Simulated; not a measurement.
# Tl2Cs4F12Bi2, a composed functional: a self-consistent calculation at fixed positions

Program: an electronic-structure code (development build), plane waves with its own PAW datasets. The cell is strained, with displaced atoms. It was generated, and needn't be a real material.

## Input

Lengths are in Å, energies in eV and positions fractional. Keys for the starting density, mixing and convergence are left out.

```yaml
crystal:
  lattice:
    - [-4.999923, 9.844002, 5.028495]
    - [5.034187, 0.051449, 4.95986]
    - [4.982334, 4.861555, 0.103303]
  atoms:
    - { symbol: Tl, position: [0.263622, 0.744913, 0.491588] }
    - { symbol: Tl, position: [0.751374, 0.262869, 0.490629] }
    - { symbol: Cs, position: [0.1347, 0.414525, 0.217744] }
    - { symbol: Cs, position: [0.604991, 0.894301, 0.284772] }
    - { symbol: Cs, position: [0.360494, 0.124716, 0.75545] }
    - { symbol: Cs, position: [0.862502, 0.603613, 0.772504] }
    - { symbol: F, position: [0.361884, 0.62879, 0.234778] }
    - { symbol: F, position: [0.866933, 0.050767, 0.272622] }
    - { symbol: F, position: [0.119349, 0.931551, 0.220689] }
    - { symbol: F, position: [0.63761, 0.348132, 0.238942] }
    - { symbol: F, position: [0.103666, 0.841086, 0.817086] }
    - { symbol: F, position: [0.615014, 0.364951, 0.762546] }
    - { symbol: F, position: [0.383304, 0.635674, 0.734538] }
    - { symbol: F, position: [0.875718, 0.10688, 0.77004] }
    - { symbol: F, position: [0.108816, 0.29143, 0.813097] }
    - { symbol: F, position: [0.635012, 0.865537, 0.710254] }
    - { symbol: F, position: [0.369709, 0.175505, 0.236965] }
    - { symbol: F, position: [0.891509, 0.634383, 0.211342] }
    - { symbol: Bi, position: [0.998621, 0.014632, 0.002591] }
    - { symbol: Bi, position: [0.508014, 0.462463, 0.015167] }
kpoints:
  mp_grid: { grid: [2, 3, 3], shift: [0.5, 0.5, 0.5] }
magnetization:
  spin_polarized: false
scf:
  occupations: { method: methfessel_paxton, width: 0.1469 }
  lower_state_search: "off"
hamiltonian:
  pseudopotentials: { kind: paw }
  xc: { exchange: { slater: 0.84, pbe: 0.16 }, correlation: pbe }
basis:
  ecutwfc: 420
```

## Result

- Free energy: -77715.6604 eV per cell, -3885.7830 eV per atom (its zero depends on the PAW datasets)
- Energy extrapolated to zero smearing: -77715.6604 eV per cell
- Valence electrons: 176
- k-points at the start of the run: 9
- Spin: not polarised

Electrons near each atom are the smooth valence density's integral over a sphere (radii in Å: Tl 1.40, Cs 1.40, F 0.96, Bi 1.40). The spheres may overlap, only waves up to 11 Å⁻¹ are summed, and the values aren't ionic charges.

| Atom | Electrons |
|---|---|
| Tl 1 | 11.17 |
| Tl 2 | 11.17 |
| Cs 3 | 6.65 |
| Cs 4 | 6.65 |
| Cs 5 | 6.64 |
| Cs 6 | 6.65 |
| F 7 | 6.60 |
| F 8 | 6.62 |
| F 9 | 6.62 |
| F 10 | 6.61 |
| F 11 | 6.61 |
| F 12 | 6.60 |
| F 13 | 6.60 |
| F 14 | 6.61 |
| F 15 | 6.74 |
| F 16 | 6.58 |
| F 17 | 6.63 |
| F 18 | 6.61 |
| Bi 19 | 12.88 |
| Bi 20 | 12.51 |

Long-wave Fourier components of the smooth valence density, as its integral over the cell times exp(-iG·r), in electrons:

| h k l | d, Å | Re | Im |
|---|---|---|---|
| 1 0 0 | 11.476 | 0.56 | 0.94 |
| 0 1 1 | 6.034 | -2.10 | -5.30 |
| 0 1 0 | 5.921 | 3.48 | -4.44 |
| 1 0 1 | 5.837 | 6.82 | -4.19 |
| 1 1 1 | 5.763 | 13.5 | 1.06 |
| 2 0 0 | 5.738 | 3.81 | 1.38 |
| 1 -1 0 | 5.682 | 8.28 | -2.04 |
| 0 0 1 | 5.604 | 11.5 | -3.23 |
| 1 -1 -1 | 4.999 | 45.0 | -11.0 |
| 1 1 0 | 4.923 | 45.5 | 3.95 |
| 2 0 1 | 4.877 | 44.9 | -3.10 |
| 2 1 1 | 4.568 | 0.47 | -1.12 |
| 2 -1 0 | 4.535 | 8.59 | -1.00 |
| 1 0 -1 | 4.493 | 11.6 | -4.99 |

This state isn't known to be the ground state.
